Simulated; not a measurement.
# PbO3Ti, HSE06: a self-consistent calculation at fixed positions

Program: an electronic-structure code (development build), plane waves with its own PAW datasets. The cell is a known structure type with other elements put in, at an estimated volume. It was generated, and needn't be a real material.

## Input

Lengths are in Å, energies in eV and positions fractional. Keys for the starting density, mixing and convergence are left out.

```yaml
crystal:
  lattice:
    - [2.933709, 2.937196, 0.0]
    - [2.933709, -2.937196, 0.0]
    - [0.0, 0.0, -4.118151]
  atoms:
    - { symbol: Pb, position: [0.0, 0.0, 0.0], spin: 0.0 }
    - { symbol: O, position: [0.482, 0.038, 0.5], spin: 0.0 }
    - { symbol: O, position: [0.962, 0.518, 0.5], spin: 0.0 }
    - { symbol: O, position: [0.48, 0.52, 0.0], spin: 0.0 }
    - { symbol: Ti, position: [0.469, 0.531, 0.5], spin: 1.0 }
kpoints:
  mp_grid: { grid: [3, 3, 3], shift: [0, 0, 0] }
magnetization:
  spin_polarized: true
scf:
  occupations: { method: fermi_dirac }
hamiltonian:
  pseudopotentials: { kind: paw }
  xc: hse06
basis:
  ecutwfc: 420
```

## Result

The hybrid ran on the mesh above. Its free energy and density were then corrected to a 4×4×5 mesh, by adding the change that a PBE run showed between the two meshes.

- Free energy: -16113.8179 eV per cell, -3222.7636 eV per atom (its zero depends on the PAW datasets)
- Valence electrons: 44
- k-points at the start of the run: 8
- Spin: collinear, with every site's spin moment under 0.01 μB

Electrons near each atom are the smooth valence density's integral over a sphere (radii in Å: Pb 1.40, O 0.95, Ti 1.40). The spheres may overlap, only waves up to 11 Å⁻¹ are summed, and the values aren't ionic charges.

| Atom | Electrons |
|---|---|
| Pb 1 | 11.65 |
| O 2 | 5.64 |
| O 3 | 5.64 |
| O 4 | 5.65 |
| Ti 5 | 11.07 |

Long-wave Fourier components of the smooth valence density, as the integral over the cell of the density times exp(-iG·r), in electrons:

| h k l | d, Å | Re | Im |
|---|---|---|---|
| 0 1 0 | 4.151 | -4.23 | 1.67 |
| 1 0 0 | 4.151 | -4.23 | -1.67 |
| 0 0 1 | 4.118 | -4.32 | 0.00 |
| 1 -1 0 | 2.937 | 9.59 | 0.65 |
| 1 1 0 | 2.934 | 9.75 | 0.00 |
| 0 1 1 | 2.924 | 9.65 | -0.22 |
| 0 1 -1 | 2.924 | 9.65 | -0.22 |
| 1 0 1 | 2.924 | 9.65 | 0.22 |
| 1 0 -1 | 2.924 | 9.65 | 0.22 |
| 1 -1 1 | 2.391 | 11.1 | 1.35 |
| 1 -1 -1 | 2.391 | 11.1 | 1.35 |
| 1 1 1 | 2.389 | 11.1 | 0.00 |
| 1 1 -1 | 2.389 | 11.1 | 0.00 |
| 0 2 0 | 2.076 | 18.2 | -4.84 |

This state isn't known to be the ground state. A hybrid can settle in a wrong state on a partly filled d or f shell, so these values are doubtful.
